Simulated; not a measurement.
# Se6Al4, PBE with spin-orbit coupling: a self-consistent calculation at fixed positions

Program: an electronic-structure code (development build), plane waves with its own PAW datasets. The cell is strained, with displaced atoms. It was generated, and needn't be a real material.

## Input

Lengths are in Å, energies in eV and positions fractional. Keys for the starting density, mixing and convergence are left out.

```yaml
crystal:
  lattice:
    - [0.039543, 6.624409, -0.031137]
    - [6.004164, -3.277891, 0.020104]
    - [3.895238, 0.051214, -6.1409]
  atoms:
    - { symbol: Se, position: [0.741193, 0.321831, 0.018473] }
    - { symbol: Se, position: [0.573118, 0.335787, 0.482339] }
    - { symbol: Se, position: [0.084648, 0.974624, 0.023641] }
    - { symbol: Se, position: [0.940889, 0.027736, 0.498869] }
    - { symbol: Se, position: [0.420583, 0.668368, 0.004129] }
    - { symbol: Se, position: [0.252214, 0.682655, 0.470883] }
    - { symbol: Al, position: [0.435742, 0.089827, 0.906324] }
    - { symbol: Al, position: [0.608948, 0.028967, 0.388679] }
    - { symbol: Al, position: [0.133584, 0.433215, 0.885914] }
    - { symbol: Al, position: [0.298046, 0.387009, 0.408291] }
kpoints:
  mp_grid: { grid: [3, 4, 3], shift: [0.5, 0.0, 0.0] }
magnetization:
  noncollinear: true
  spin_orbit: true
scf:
  occupations: { method: fermi_dirac }
hamiltonian:
  pseudopotentials: { kind: paw_fr }
  xc: pbe
basis:
  ecutwfc: 420
```

## Result

- Free energy: -34971.3106 eV per cell, -3497.1311 eV per atom (its zero depends on the PAW datasets)
- Energy extrapolated to zero smearing: -34971.3106 eV per cell
- Valence electrons: 108
- k-points at the start of the run: 19
- Spin: spinor wavefunctions, with every site's spin moment under 0.01 μB

Electrons near each atom are the smooth valence density's integral over a sphere (radii in Å: Se 1.40, Al 1.40). The spheres may overlap, only waves up to 11 Å⁻¹ are summed, and the values aren't ionic charges.

| Atom | Electrons |
|---|---|
| Se 1 | 15.28 |
| Se 2 | 15.30 |
| Se 3 | 15.17 |
| Se 4 | 15.20 |
| Se 5 | 15.17 |
| Se 6 | 15.23 |
| Al 7 | 2.50 |
| Al 8 | 2.45 |
| Al 9 | 2.12 |
| Al 10 | 2.79 |

Long-wave Fourier components of the smooth valence density, as its integral over the cell times exp(-iG·r), in electrons:

| h k l | d, Å | Re | Im |
|---|---|---|---|
| 0 0 1 | 6.144 | 0.03 | -8.49 |
| 0 1 1 | 5.690 | -0.15 | 3.73 |
| 1 0 0 | 5.564 | -2.82 | -5.13 |
| 1 -1 0 | 5.540 | -2.14 | -0.57 |
| 0 1 0 | 5.089 | 2.17 | -2.68 |
| 1 0 1 | 4.925 | -1.18 | 2.44 |
| 1 -1 -1 | 4.854 | -1.52 | -3.32 |
| 1 -1 1 | 3.634 | -3.82 | -0.04 |
| 0 1 2 | 3.624 | -0.04 | -5.47 |
| 1 0 -1 | 3.619 | -0.06 | 1.34 |
| 1 1 1 | 3.452 | -0.18 | -35.9 |
| 1 -2 -1 | 3.416 | 0.30 | -40.6 |
| 2 -1 0 | 3.312 | 32.8 | -0.61 |
| 0 1 -1 | 3.173 | -0.26 | 2.64 |

This state isn't known to be the ground state.
